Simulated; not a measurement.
# Tb2O4H4, PBE: a self-consistent calculation at fixed positions

Program: an electronic-structure code (development build), plane waves with its own PAW datasets. The cell is a known structure type with other elements put in, at an estimated volume. It was generated, and needn't be a real material.

## Input

Lengths are in Å, energies in eV and positions fractional. Keys for the starting density, mixing and convergence are left out.

```yaml
crystal:
  lattice:
    - [3.45396971, 0.0, 5.2434951]
    - [-1.72698536, 2.9912275, 0.0]
    - [3.45396971, 0.0, -5.2434951]
  atoms:
    - { symbol: Tb, position: [0.0, 0.0, 0.0] }
    - { symbol: Tb, position: [0.5, 0.0, 0.5] }
    - { symbol: O, position: [0.0573, 0.6667, 0.276] }
    - { symbol: O, position: [0.5573, 0.6667, 0.776] }
    - { symbol: O, position: [0.4427, 0.3333, 0.224] }
    - { symbol: O, position: [0.9427, 0.3333, 0.724] }
    - { symbol: H, position: [0.47275, 0.6384, 0.88885] }
    - { symbol: H, position: [0.97275, 0.6384, 0.38885] }
    - { symbol: H, position: [0.02725, 0.3616, 0.61115] }
    - { symbol: H, position: [0.52725, 0.3616, 0.11115] }
kpoints:
  mp_grid: { grid: [4, 6, 4], shift: [0.5, 0.5, 0.5] }
magnetization:
  spin_polarized: true
scf:
  occupations: { method: fermi_dirac, width: 0.0363 }
hamiltonian:
  pseudopotentials: { kind: paw }
  xc: pbe
basis:
  ecutwfc: 420
```

## Result

- Free energy: -22226.6858 eV per cell, -2222.6686 eV per atom (its zero depends on the PAW datasets)
- Energy extrapolated to zero smearing: -22226.6571 eV per cell
- Valence electrons: 66
- k-points at the start of the run: 48
- Spin: collinear
- Total spin moment of the cell: about 11.1 μB

Electrons near each atom are the smooth valence density's integral over a sphere (radii in Å: Tb 1.40, O 0.95, H 0.66). The spheres may overlap, only waves up to 11 Å⁻¹ are summed, and the values aren't ionic charges. The spin moments are the program's own, from other spheres that don't overlap.

| Atom | Electrons | Spin moment, μB |
|---|---|---|
| Tb 1 | 17.04 | 5.46 |
| Tb 2 | 17.04 | 5.46 |
| O 3 | 5.84 | 0.00 |
| O 4 | 5.84 | 0.00 |
| O 5 | 5.84 | 0.00 |
| O 6 | 5.84 | 0.00 |
| H 7 | 0.87 | 0.00 |
| H 8 | 0.87 | 0.00 |
| H 9 | 0.87 | 0.00 |
| H 10 | 0.87 | 0.00 |

Long-wave Fourier components of the smooth valence density, as its integral over the cell times exp(-iG·r), in electrons:

| h k l | d, Å | Re | Im |
|---|---|---|---|
| 1 0 -1 | 5.244 | 32.9 | 0.00 |
| 0 1 0 | 2.991 | 12.9 | 0.00 |
| 1 -1 1 | 2.991 | 13.9 | 0.00 |
| 1 0 1 | 2.991 | 12.9 | 0.00 |
| 2 0 -2 | 2.622 | 6.53 | 0.00 |
| 1 1 -1 | 2.598 | 5.59 | 0.00 |
| 1 -1 -1 | 2.598 | 34.6 | 0.00 |
| 0 1 -2 | 2.598 | 34.1 | 0.00 |
| 2 -1 0 | 2.598 | 4.75 | 0.00 |
| 0 0 2 | 2.598 | 5.59 | 0.00 |
| 2 0 0 | 2.598 | 34.6 | 0.00 |
| 2 1 -2 | 1.972 | 17.2 | 0.00 |
| 2 -1 -2 | 1.972 | 23.6 | 0.00 |
| 1 1 -3 | 1.972 | 23.7 | 0.00 |

This state isn't known to be the ground state. An open f shell has many self-consistent states, and a run often ends in a higher one.
